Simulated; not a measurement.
# Pb2Ti2O6, r2SCAN +U: a self-consistent calculation at fixed positions

Program: an electronic-structure code (development build), plane waves with its own PAW datasets. The cell matches entry 9011193 of the Crystallography Open Database, at 0.998 times its volume per atom.

## Input

Lengths are in Å, energies in eV and positions fractional. Keys for the starting density, mixing and convergence are left out.

```yaml
crystal:
  lattice:
    - [7.93400881, 0.0, 0.0]
    - [0.0, 3.9670044, 0.0]
    - [0.0, 0.0, 3.9670044]
  atoms:
    - { symbol: Pb, position: [0.0, 0.0, 0.0] }
    - { symbol: Pb, position: [0.5, 0.0, 0.0] }
    - { symbol: Ti, position: [0.25, 0.5, 0.5] }
    - { symbol: Ti, position: [0.75, 0.5, 0.5] }
    - { symbol: O, position: [0.25, 0.5, 0.0] }
    - { symbol: O, position: [0.75, 0.5, 0.0] }
    - { symbol: O, position: [0.25, 0.0, 0.5] }
    - { symbol: O, position: [0.75, 0.0, 0.5] }
    - { symbol: O, position: [0.0, 0.5, 0.5] }
    - { symbol: O, position: [0.5, 0.5, 0.5] }
kpoints:
  mp_grid: { grid: [3, 5, 5], shift: [0.0, 0.0, 0.0] }
magnetization:
  spin_polarized: false
scf:
  occupations: { method: fermi_dirac }
hamiltonian:
  pseudopotentials: { kind: paw }
  xc: r2scan
  hubbard:
    projectors: all-electron-ortho-atomic
    sites: [{ species: Ti, l: d, u_eff: 3.59 }]
basis:
  ecutwfc: 500
```

## Result

- Free energy: -32265.5586 eV per cell, -3226.5559 eV per atom (its zero depends on the PAW datasets)
- Energy extrapolated to zero smearing: -32265.5586 eV per cell
- Valence electrons: 88
- k-points at the start of the run: 12
- Spin: not polarised

Electrons near each atom are the smooth valence density's integral over a sphere (radii in Å: Pb 1.40, Ti 1.40, O 0.95). The spheres may overlap, only waves up to 11 Å⁻¹ are summed, and the values aren't ionic charges.

| Atom | Electrons |
|---|---|
| Pb 1 | 11.76 |
| Pb 2 | 11.76 |
| Ti 3 | 11.64 |
| Ti 4 | 11.64 |
| O 5 | 5.74 |
| O 6 | 5.74 |
| O 7 | 5.74 |
| O 8 | 5.74 |
| O 9 | 5.74 |
| O 10 | 5.74 |

Eigenvalues of the Hubbard occupation matrices (for one spin):

- Ti 3 3d: 0.15 0.15 0.15 0.29 0.29
- Ti 4 3d: 0.15 0.15 0.15 0.29 0.29

Long-wave Fourier components of the smooth valence density, as its integral over the cell times exp(-iG·r), in electrons:

| h k l | d, Å | Re | Im |
|---|---|---|---|
| 2 0 0 | 3.967 | -8.57 | 0.00 |
| 0 0 1 | 3.967 | -8.57 | 0.00 |
| 0 1 0 | 3.967 | -8.57 | 0.00 |
| 2 0 1 | 2.805 | 18.5 | 0.00 |
| 2 0 -1 | 2.805 | 18.5 | 0.00 |
| 2 1 0 | 2.805 | 18.5 | 0.00 |
| 2 -1 0 | 2.805 | 18.5 | 0.00 |
| 0 1 1 | 2.805 | 18.5 | 0.00 |
| 0 1 -1 | 2.805 | 18.5 | 0.00 |
| 2 1 1 | 2.290 | 21.4 | 0.00 |
| 2 1 -1 | 2.290 | 21.4 | 0.00 |
| 2 -1 1 | 2.290 | 21.4 | 0.00 |
| 2 -1 -1 | 2.290 | 21.4 | 0.00 |
| 4 0 0 | 1.984 | 36.0 | 0.00 |

This state isn't known to be the ground state.
